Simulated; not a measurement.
# SnSe4Cu2Zn, r2SCAN: a self-consistent calculation at fixed positions

Program: an electronic-structure code (development build), plane waves with its own PAW datasets. The cell matches entry 1531983 of the Crystallography Open Database, at 1.035 times its volume per atom.

## Input

Lengths are in Å, energies in eV and positions fractional. Keys for the starting density, mixing and convergence are left out.

```yaml
crystal:
  lattice:
    - [0.0, 5.754155, 0.0]
    - [5.754155, 0.0, 0.0]
    - [2.877077, 2.877077, -5.734631]
  atoms:
    - { symbol: Sn, position: [0.5, 0.5, 0.0] }
    - { symbol: Se, position: [0.6301, 0.6301, 0.2572] }
    - { symbol: Se, position: [0.3699, 0.8873, 0.7428] }
    - { symbol: Se, position: [0.1127, 0.1127, 0.2572] }
    - { symbol: Se, position: [0.8873, 0.3699, 0.7428] }
    - { symbol: Cu, position: [0.75, 0.25, 0.5] }
    - { symbol: Cu, position: [0.25, 0.75, 0.5] }
    - { symbol: Zn, position: [0.0, 0.0, 0.0] }
kpoints:
  mp_grid: { grid: [4, 4, 3], shift: [0.5, 0.5, 0.0] }
magnetization:
  spin_polarized: false
scf:
  occupations: { method: gaussian, width: 0.0137 }
  lower_state_search: "off"
hamiltonian:
  pseudopotentials: { kind: paw }
  xc: r2scan
basis:
  ecutwfc: 500
```

## Result

- Free energy: -44542.9590 eV per cell, -5567.8699 eV per atom (its zero depends on the PAW datasets)
- Energy extrapolated to zero smearing: -44542.9590 eV per cell
- Valence electrons: 128
- k-points at the start of the run: 16
- Spin: not polarised

Electrons near each atom are the smooth valence density's integral over a sphere (radii in Å: Sn 1.40, Se 1.40, Cu 1.40, Zn 1.40). The spheres may overlap, only waves up to 11 Å⁻¹ are summed, and the values aren't ionic charges.

| Atom | Electrons |
|---|---|
| Sn 1 | 12.22 |
| Se 2 | 15.13 |
| Se 3 | 15.13 |
| Se 4 | 15.13 |
| Se 5 | 15.13 |
| Cu 6 | 18.49 |
| Cu 7 | 18.49 |
| Zn 8 | 11.29 |

Long-wave Fourier components of the smooth valence density, as its integral over the cell times exp(-iG·r), in electrons:

| h k l | d, Å | Re | Im |
|---|---|---|---|
| 0 0 1 | 5.735 | -15.3 | 0.00 |
| 0 1 1 | 5.143 | 1.31 | 0.00 |
| 1 0 0 | 5.143 | 1.31 | 0.00 |
| 1 0 1 | 5.143 | 1.31 | 0.00 |
| 0 1 0 | 5.143 | 1.31 | 0.00 |
| 1 1 1 | 4.069 | -13.0 | 0.00 |
| 1 -1 0 | 4.069 | -13.0 | 0.00 |
| 1 1 2 | 3.318 | 48.0 | 46.2 |
| 1 -1 -1 | 3.318 | 48.0 | 46.2 |
| 1 1 0 | 3.318 | 48.0 | -46.2 |
| 1 -1 1 | 3.318 | 48.0 | -46.2 |
| 0 1 2 | 3.184 | -1.60 | 0.00 |
| 1 0 2 | 3.184 | -1.60 | 0.00 |
| 0 1 -1 | 3.184 | -1.60 | 0.00 |

This state isn't known to be the ground state.
